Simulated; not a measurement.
# AuN6Sm3, PBE: a self-consistent calculation at fixed positions

Program: an electronic-structure code (development build), plane waves with its own PAW datasets. The cell is a known structure type with other elements put in, then strained and with its atoms displaced. It was generated, and needn't be a real material.

## Input

Lengths are in Å, energies in eV and positions fractional. Keys for the starting density, mixing and convergence are left out.

```yaml
crystal:
  lattice:
    - [3.837509, 0.120584, -0.055697]
    - [0.09899, 5.761636, 0.187568]
    - [-1.74359, 0.035531, 6.982596]
  atoms:
    - { symbol: Au, position: [0.005016, 0.001432, 0.995979] }
    - { symbol: "N", position: [0.131805, 0.78771, 0.794959] }
    - { symbol: "N", position: [0.867421, 0.202605, 0.200075] }
    - { symbol: "N", position: [0.162923, 0.306513, 0.885455] }
    - { symbol: "N", position: [0.837643, 0.687982, 0.11153] }
    - { symbol: Sm, position: [0.000392, 0.996346, 0.502516] }
    - { symbol: Sm, position: [0.370154, 0.468794, 0.235995] }
    - { symbol: Sm, position: [0.618476, 0.524638, 0.763763] }
    - { symbol: "N", position: [0.492296, 0.754758, 0.472221] }
    - { symbol: "N", position: [0.525643, 0.262297, 0.522391] }
kpoints:
  mp_grid: { grid: [5, 3, 3], shift: [0.5, 0.0, 0.0] }
magnetization:
  spin_polarized: false
scf:
  occupations: { method: fermi_dirac }
  lower_state_search: "off"
hamiltonian:
  pseudopotentials: { kind: paw }
  xc: pbe
basis:
  ecutwfc: 420
```

## Result

- Free energy: -40176.1437 eV per cell, -4017.6144 eV per atom (its zero depends on the PAW datasets)
- Energy extrapolated to zero smearing: -40175.3453 eV per cell
- Valence electrons: 97
- k-points at the start of the run: 23
- Spin: not polarised

Electrons near each atom are the smooth valence density's integral over a sphere (radii in Å: Au 1.40, N 1.02, Sm 1.40). The spheres may overlap, only waves up to 11 Å⁻¹ are summed, and the values aren't ionic charges.

| Atom | Electrons |
|---|---|
| Au 1 | 18.05 |
| N 2 | 4.70 |
| N 3 | 4.68 |
| N 4 | 4.63 |
| N 5 | 4.60 |
| Sm 6 | 13.79 |
| Sm 7 | 13.81 |
| Sm 8 | 13.80 |
| N 9 | 4.66 |
| N 10 | 4.68 |

Long-wave Fourier components of the smooth valence density, as its integral over the cell times exp(-iG·r), in electrons:

| h k l | d, Å | Re | Im |
|---|---|---|---|
| 0 0 1 | 6.950 | 6.23 | 0.60 |
| 0 1 0 | 5.753 | 2.58 | -0.34 |
| 0 1 1 | 4.536 | -5.65 | -0.29 |
| 0 1 -1 | 4.334 | 5.15 | -0.75 |
| 1 0 0 | 3.705 | 10.5 | -0.52 |
| 1 0 -1 | 3.689 | 19.0 | -0.97 |
| 0 0 2 | 3.475 | 5.49 | 0.39 |
| 1 1 0 | 3.201 | 32.1 | 0.29 |
| 1 1 -1 | 3.154 | -11.8 | -1.88 |
| 1 -1 -1 | 3.059 | -6.27 | -0.49 |
| 0 1 2 | 3.037 | 35.3 | 0.71 |
| 1 -1 0 | 3.036 | 34.5 | -0.24 |
| 1 0 1 | 2.967 | 8.89 | -0.49 |
| 1 0 -2 | 2.942 | 15.5 | 0.69 |

This state isn't known to be the ground state.
